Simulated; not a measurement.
# Si4Pt4La2, PBE: a self-consistent calculation at fixed positions

Program: an electronic-structure code (development build), plane waves with its own PAW datasets. The cell is disordered. It was generated, and needn't be a real material.

## Input

Lengths are in Å, energies in eV and positions fractional. Keys for the starting density, mixing and convergence are left out.

```yaml
crystal:
  lattice:
    - [5.207979, 0.174952, -0.512543]
    - [0.336171, 5.6497, -0.057665]
    - [0.396753, -0.924369, 6.225909]
  atoms:
    - { symbol: Si, position: [0.431255, 0.018492, 0.630648] }
    - { symbol: Si, position: [0.231194, 4.2e-05, 0.958613] }
    - { symbol: Si, position: [0.738034, 0.16675, 0.024657] }
    - { symbol: Si, position: [0.899528, 0.958552, 0.719254] }
    - { symbol: Pt, position: [0.94922, 0.23613, 0.397497] }
    - { symbol: Pt, position: [0.127574, 0.799828, 0.399469] }
    - { symbol: Pt, position: [0.565918, 0.447213, 0.606958] }
    - { symbol: Pt, position: [0.367502, 0.309578, 0.235484] }
    - { symbol: La, position: [0.082616, 0.464753, 0.841502] }
    - { symbol: La, position: [0.621553, 0.74439, 0.17714] }
kpoints:
  mp_grid: { grid: [4, 3, 3], shift: [0.0, 0.5, 0.0] }
magnetization:
  spin_polarized: false
scf:
  occupations: { method: fermi_dirac }
  lower_state_search: "off"
hamiltonian:
  pseudopotentials: { kind: paw }
  xc: pbe
basis:
  ecutwfc: 420
```

## Result

- Free energy: -65138.1194 eV per cell, -6513.8119 eV per atom (its zero depends on the PAW datasets)
- Energy extrapolated to zero smearing: -65138.0198 eV per cell
- Valence electrons: 110
- k-points at the start of the run: 19
- Spin: not polarised

Electrons near each atom are the smooth valence density's integral over a sphere (radii in Å: Si 1.40, Pt 1.40, La 1.40). The spheres may overlap, only waves up to 11 Å⁻¹ are summed, and the values aren't ionic charges.

| Atom | Electrons |
|---|---|
| Si 1 | 3.48 |
| Si 2 | 3.79 |
| Si 3 | 3.71 |
| Si 4 | 3.81 |
| Pt 5 | 17.15 |
| Pt 6 | 17.15 |
| Pt 7 | 17.05 |
| Pt 8 | 17.26 |
| La 9 | 8.42 |
| La 10 | 8.39 |

Long-wave Fourier components of the smooth valence density, as its integral over the cell times exp(-iG·r), in electrons:

| h k l | d, Å | Re | Im |
|---|---|---|---|
| 0 0 1 | 6.231 | -24.9 | -19.8 |
| 0 1 0 | 5.572 | -12.5 | -15.9 |
| 1 0 0 | 5.212 | 1.81 | -9.29 |
| 0 1 -1 | 4.502 | 7.49 | 10.7 |
| 1 0 -1 | 4.048 | 2.84 | 2.98 |
| 1 1 0 | 3.986 | 16.3 | 1.85 |
| 1 0 1 | 3.949 | -16.9 | -3.42 |
| 0 1 1 | 3.875 | -1.10 | -4.31 |
| 1 -1 0 | 3.648 | 11.0 | -5.76 |
| 1 1 -1 | 3.569 | -28.2 | 2.78 |
| 1 -1 1 | 3.265 | 2.24 | 2.08 |
| 1 1 1 | 3.180 | -19.8 | 7.08 |
| 0 0 2 | 3.115 | -5.44 | 7.68 |
| 1 -1 -1 | 3.043 | -2.04 | 12.6 |

This state isn't known to be the ground state.
